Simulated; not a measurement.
# Al2, PBE: a self-consistent calculation at fixed positions

Program: an electronic-structure code (development build), plane waves with its own PAW datasets. The system is an isolated atom, molecule or cluster in a periodic box.

## Input

Lengths are in Å, energies in eV and positions fractional. Keys for the starting density, mixing and convergence are left out.

```yaml
crystal:
  lattice:
    - [9.700153, 0.0, 0.0]
    - [0.0, 10.66437, 0.0]
    - [0.0, 0.0, 10.365888]
  atoms:
    - { symbol: Al, position: [0.445435, 0.717029, 0.129985] }
    - { symbol: Al, position: [0.274875, 0.936477, 0.195862] }
kpoints:
  mp_grid: { grid: [1, 1, 1], shift: [0.0, 0.0, 0.0] }
magnetization:
  spin_polarized: false
scf:
  occupations: { method: fermi_dirac }
  lower_state_search: "off"
hamiltonian:
  pseudopotentials: { kind: paw }
  xc: pbe
basis:
  ecutwfc: 420
```

## Result

- Free energy: -1069.5552 eV per cell, -534.7776 eV per atom (its zero depends on the PAW datasets)
- Energy extrapolated to zero smearing: -1069.3785 eV per cell
- Valence electrons: 6
- k-points at the start of the run: 1
- Spin: not polarised

Electrons near each atom are the smooth valence density's integral over a sphere (radii in Å: Al 1.40). The spheres may overlap, only waves up to 11 Å⁻¹ are summed, and the values aren't ionic charges.

| Atom | Electrons |
|---|---|
| Al 1 | 1.59 |
| Al 2 | 1.59 |

Long-wave Fourier components of the smooth valence density, as its integral over the cell times exp(-iG·r), in electrons:

| h k l | d, Å | Re | Im |
|---|---|---|---|
| 0 1 0 | 10.664 | 1.83 | 3.49 |
| 0 0 1 | 10.366 | 2.62 | -4.31 |
| 1 0 0 | 9.700 | -2.75 | -3.31 |
| 0 1 1 | 7.433 | 2.71 | 0.18 |
| 0 1 -1 | 7.433 | -2.03 | 3.38 |
| 1 1 0 | 7.176 | 1.69 | -4.03 |
| 1 -1 0 | 7.176 | -1.37 | 0.29 |
| 1 0 1 | 7.083 | -4.08 | 0.60 |
| 1 0 -1 | 7.083 | 1.03 | -2.98 |
| 1 1 1 | 5.900 | -2.10 | -2.89 |
| 1 1 -1 | 5.900 | 3.79 | -0.57 |
| 1 -1 1 | 5.900 | -0.64 | 1.81 |
| 1 -1 -1 | 5.900 | -0.33 | -0.35 |
| 0 2 0 | 5.332 | -0.35 | 0.51 |

This state isn't known to be the ground state.
